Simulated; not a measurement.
# SO4Zn, PBE: a self-consistent calculation at fixed positions

Program: an electronic-structure code (development build), plane waves with its own PAW datasets. The cell is strained, with displaced atoms. It was generated, and needn't be a real material.

## Input

Lengths are in Å, energies in eV and positions fractional. Keys for the starting density, mixing and convergence are left out.

```yaml
crystal:
  lattice:
    - [0.124108, 3.525591, 3.659966]
    - [3.697956, 0.047125, 3.736949]
    - [3.689753, 3.59437, 0.055329]
  atoms:
    - { symbol: S, position: [0.003117, 0.009854, 0.996985] }
    - { symbol: O, position: [0.889784, 0.854517, 0.890404] }
    - { symbol: O, position: [0.896138, 0.872378, 0.349853] }
    - { symbol: O, position: [0.349768, 0.894258, 0.879642] }
    - { symbol: O, position: [0.875819, 0.368887, 0.879336] }
    - { symbol: Zn, position: [0.747739, 0.751326, 0.764184] }
kpoints:
  mp_grid: { grid: [5, 4, 4], shift: [0.0, 0.0, 0.5] }
magnetization:
  spin_polarized: false
scf:
  occupations: { method: fermi_dirac }
  lower_state_search: "off"
hamiltonian:
  pseudopotentials: { kind: paw }
  xc: pbe
basis:
  ecutwfc: 420
```

## Result

- Free energy: -6484.3480 eV per cell, -1080.7247 eV per atom (its zero depends on the PAW datasets)
- Energy extrapolated to zero smearing: -6484.3480 eV per cell
- Valence electrons: 42
- k-points at the start of the run: 40
- Spin: not polarised

Electrons near each atom are the smooth valence density's integral over a sphere (radii in Å: S 1.32, O 0.95, Zn 1.40). The spheres may overlap, only waves up to 11 Å⁻¹ are summed, and the values aren't ionic charges.

| Atom | Electrons |
|---|---|
| S 1 | 9.85 |
| O 2 | 6.02 |
| O 3 | 6.07 |
| O 4 | 6.25 |
| O 5 | 6.11 |
| Zn 6 | 15.19 |

Long-wave Fourier components of the smooth valence density, as its integral over the cell times exp(-iG·r), in electrons:

| h k l | d, Å | Re | Im |
|---|---|---|---|
| 1 1 1 | 4.256 | 10.5 | -16.8 |
| 0 1 0 | 4.181 | 10.9 | 16.7 |
| 0 0 1 | 4.174 | 12.8 | 15.9 |
| 1 0 0 | 4.067 | 12.0 | 15.4 |
| 1 1 0 | 3.669 | -5.43 | -0.29 |
| 0 1 1 | 3.629 | -4.63 | 0.81 |
| 1 0 1 | 3.535 | -4.30 | 0.62 |
| 1 2 1 | 2.628 | 9.34 | -1.65 |
| 1 1 2 | 2.574 | 9.30 | -1.75 |
| 0 1 -1 | 2.554 | 9.09 | 1.32 |
| 2 1 1 | 2.537 | 9.18 | -1.09 |
| 1 0 -1 | 2.534 | 9.28 | 1.23 |
| 1 -1 0 | 2.492 | 8.97 | -2.12 |
| 2 2 1 | 2.227 | -3.00 | 1.43 |

This state isn't known to be the ground state.
